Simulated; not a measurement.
# Hg4SiCdCu2, r2SCAN: a self-consistent calculation at fixed positions

Program: an electronic-structure code (development build), plane waves with its own PAW datasets. The cell is a known structure type with other elements put in, then strained and with its atoms displaced. It was generated, and needn't be a real material.

## Input

Lengths are in Å, energies in eV and positions fractional. Keys for the starting density, mixing and convergence are left out.

```yaml
crystal:
  lattice:
    - [0.026823, 5.845906, 0.00701]
    - [5.831349, 0.026823, 0.002688]
    - [2.926459, 2.929513, -5.876717]
  atoms:
    - { symbol: Hg, position: [0.41183, 0.399672, 0.733781] }
    - { symbol: Hg, position: [0.610933, 0.123367, 0.292931] }
    - { symbol: Hg, position: [0.874088, 0.867158, 0.715994] }
    - { symbol: Hg, position: [0.117763, 0.623445, 0.248324] }
    - { symbol: Si, position: [0.505975, 0.481009, 0.989049] }
    - { symbol: Cd, position: [0.025081, 0.975346, 0.018925] }
    - { symbol: Cu, position: [0.72169, 0.263211, 0.52965] }
    - { symbol: Cu, position: [0.240082, 0.725944, 0.519303] }
kpoints:
  mp_grid: { grid: [4, 4, 3], shift: [0.5, 0.0, 0.5] }
magnetization:
  spin_polarized: false
scf:
  occupations: { method: fermi_dirac }
  lower_state_search: "off"
hamiltonian:
  pseudopotentials: { kind: paw }
  xc: r2scan
basis:
  ecutwfc: 500
```

## Result

- Free energy: -77474.6063 eV per cell, -9684.3258 eV per atom (its zero depends on the PAW datasets)
- Energy extrapolated to zero smearing: -77474.5430 eV per cell
- Valence electrons: 142
- k-points at the start of the run: 24
- Spin: not polarised

Electrons near each atom are the smooth valence density's integral over a sphere (radii in Å: Hg 1.40, Si 1.40, Cd 1.40, Cu 1.40). The spheres may overlap, only waves up to 11 Å⁻¹ are summed, and the values aren't ionic charges.

| Atom | Electrons |
|---|---|
| Hg 1 | 18.94 |
| Hg 2 | 18.68 |
| Hg 3 | 18.71 |
| Hg 4 | 18.88 |
| Si 5 | 3.30 |
| Cd 6 | 18.97 |
| Cu 7 | 18.88 |
| Cu 8 | 18.61 |

Long-wave Fourier components of the smooth valence density, as its integral over the cell times exp(-iG·r), in electrons:

| h k l | d, Å | Re | Im |
|---|---|---|---|
| 0 0 1 | 5.882 | -24.2 | 3.62 |
| 1 0 0 | 5.240 | 9.48 | -0.26 |
| 1 0 1 | 5.230 | 13.5 | -12.1 |
| 0 1 0 | 5.226 | 8.12 | 4.79 |
| 0 1 1 | 5.223 | 13.5 | -0.91 |
| 1 1 1 | 4.147 | -13.8 | -3.03 |
| 1 -1 0 | 4.110 | -15.0 | -11.6 |
| 1 1 0 | 3.393 | 48.4 | 58.5 |
| 1 1 2 | 3.386 | 44.5 | -59.3 |
| 1 -1 -1 | 3.370 | 43.6 | -49.0 |
| 1 -1 1 | 3.367 | 43.9 | 45.8 |
| 1 0 -1 | 3.260 | 20.5 | -1.24 |
| 0 1 -1 | 3.255 | 12.9 | 7.19 |
| 1 0 2 | 3.253 | 11.3 | -12.8 |

This state isn't known to be the ground state.
